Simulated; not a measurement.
# Ca2BrP, r2SCAN with spin-orbit coupling: a self-consistent calculation at fixed positions

Program: an electronic-structure code (development build), plane waves with its own PAW datasets. The cell is a crystal's, with a point defect. It was generated, and needn't be a real material.

## Input

Lengths are in Å, energies in eV and positions fractional. Keys for the starting density, mixing and convergence are left out.

```yaml
crystal:
  lattice:
    - [4.202146, -0.014659, 0.02118]
    - [-2.113768, 3.599646, -0.015426]
    - [-2.068957, 1.195185, 7.114363]
  atoms:
    - { symbol: Ca, position: [0.225385, 0.797648, 0.683122] }
    - { symbol: Ca, position: [0.769467, 0.223047, 0.310802] }
    - { symbol: Br, position: [0.004128, 0.004497, 0.998459] }
    - { symbol: P, position: [0.507121, 0.507301, 0.497615] }
kpoints:
  mp_grid: { grid: [5, 5, 3], shift: [0.0, 0.0, 0.5] }
magnetization:
  noncollinear: true
  spin_orbit: true
scf:
  occupations: { method: fermi_dirac, width: 0.0473 }
hamiltonian:
  pseudopotentials: { kind: paw_fr }
  xc: r2scan
basis:
  ecutwfc: 500
```

## Result

- Free energy: -7197.5524 eV per cell, -1799.3881 eV per atom (its zero depends on the PAW datasets)
- Energy extrapolated to zero smearing: -7197.5524 eV per cell
- Valence electrons: 32
- k-points at the start of the run: 38
- Spin: spinor wavefunctions, with every site's spin moment under 0.01 μB

Electrons near each atom are the smooth valence density's integral over a sphere (radii in Å: Ca 1.40, Br 1.40, P 1.39). The spheres may overlap, only waves up to 11 Å⁻¹ are summed, and the values aren't ionic charges.

| Atom | Electrons |
|---|---|
| Ca 1 | 8.48 |
| Ca 2 | 8.48 |
| Br 3 | 6.12 |
| P 4 | 4.72 |

Long-wave Fourier components of the smooth valence density, as the integral over the cell of the density times exp(-iG·r), in electrons:

| h k l | d, Å | Re | Im |
|---|---|---|---|
| 0 0 1 | 7.126 | -5.22 | -0.14 |
| 1 -1 -1 | 3.581 | 1.49 | 0.04 |
| 1 0 0 | 3.570 | 2.89 | 0.06 |
| 0 0 2 | 3.563 | -2.34 | -0.18 |
| 0 1 0 | 3.544 | 4.06 | -0.18 |
| 1 -1 0 | 3.455 | -5.38 | -0.94 |
| 1 0 -1 | 3.418 | -5.88 | -0.24 |
| 0 1 1 | 3.402 | -6.12 | 0.42 |
| 1 0 1 | 3.005 | 14.4 | 0.23 |
| 1 -1 -2 | 2.994 | 14.9 | 0.32 |
| 0 1 -1 | 2.985 | 13.7 | -0.97 |
| 1 -1 1 | 2.785 | 8.34 | 0.74 |
| 1 0 -2 | 2.751 | 7.41 | -0.14 |
| 0 1 2 | 2.747 | 6.58 | -0.15 |

This state isn't known to be the ground state.
